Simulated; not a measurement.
# Tm4B4Al2, r2SCAN: a self-consistent calculation at fixed positions

Program: an electronic-structure code (development build), plane waves with its own PAW datasets. The cell is a slab in vacuum. It was generated, and needn't be a real material.

## Input

Lengths are in Å, energies in eV and positions fractional. Keys for the starting density, mixing and convergence are left out.

```yaml
crystal:
  lattice:
    - [7.476217, 0.0, 0.0]
    - [0.273973, 5.206909, 0.0]
    - [0.0, 0.0, 11.964762]
  atoms:
    - { symbol: Tm, position: [0.557778, 0.878305, 0.130609] }
    - { symbol: Tm, position: [0.93159, 0.119714, 0.307039] }
    - { symbol: Tm, position: [0.825529, 0.350764, 0.053765] }
    - { symbol: Tm, position: [0.199273, 0.589615, 0.229192] }
    - { symbol: B, position: [0.930394, 0.846331, 0.102916] }
    - { symbol: B, position: [0.30255, 0.096875, 0.283898] }
    - { symbol: B, position: [0.452338, 0.387321, 0.074985] }
    - { symbol: B, position: [0.826278, 0.624465, 0.25343] }
    - { symbol: Al, position: [0.191051, 0.117786, 0.08717] }
    - { symbol: Al, position: [0.564287, 0.356945, 0.264728] }
kpoints:
  mp_grid: { grid: [3, 4, 1], shift: [0.0, 0.5, 0.0] }
magnetization:
  spin_polarized: false
scf:
  occupations: { method: cold, width: 0.054 }
  lower_state_search: standard
hamiltonian:
  pseudopotentials: { kind: paw }
  xc: r2scan
basis:
  ecutwfc: 500
```

## Result

- Free energy: -53387.2950 eV per cell, -5338.7295 eV per atom (its zero depends on the PAW datasets)
- Energy extrapolated to zero smearing: -53387.3109 eV per cell
- Valence electrons: 110
- k-points at the start of the run: 6
- Spin: not polarised

Electrons near each atom are the smooth valence density's integral over a sphere (radii in Å: Tm 1.40, B 1.15, Al 1.40). The spheres may overlap, only waves up to 11 Å⁻¹ are summed, and the values aren't ionic charges.

| Atom | Electrons |
|---|---|
| Tm 1 | 20.88 |
| Tm 2 | 20.85 |
| Tm 3 | 20.86 |
| Tm 4 | 20.88 |
| B 5 | 2.40 |
| B 6 | 2.36 |
| B 7 | 2.37 |
| B 8 | 2.41 |
| Al 9 | 1.98 |
| Al 10 | 2.03 |

Long-wave Fourier components of the smooth valence density, as its integral over the cell times exp(-iG·r), in electrons:

| h k l | d, Å | Re | Im |
|---|---|---|---|
| 0 0 1 | 11.965 | 37.6 | -79.6 |
| 1 0 0 | 7.466 | 14.5 | 13.9 |
| 1 0 1 | 6.334 | -9.00 | 3.45 |
| 1 0 -1 | 6.334 | -9.42 | 27.8 |
| 0 0 2 | 5.982 | -24.5 | -30.0 |
| 0 1 0 | 5.207 | 0.27 | -6.88 |
| 0 1 1 | 4.774 | -6.66 | -3.23 |
| 0 1 -1 | 4.774 | -9.42 | 3.20 |
| 1 0 2 | 4.668 | -2.95 | 43.6 |
| 1 0 -2 | 4.668 | -17.9 | 1.93 |
| 1 1 0 | 4.380 | 11.6 | -10.3 |
| 1 -1 0 | 4.169 | -26.9 | 34.7 |
| 1 1 1 | 4.113 | -6.30 | -22.2 |
| 1 1 -1 | 4.113 | -9.28 | -4.35 |

This state isn't known to be the ground state.
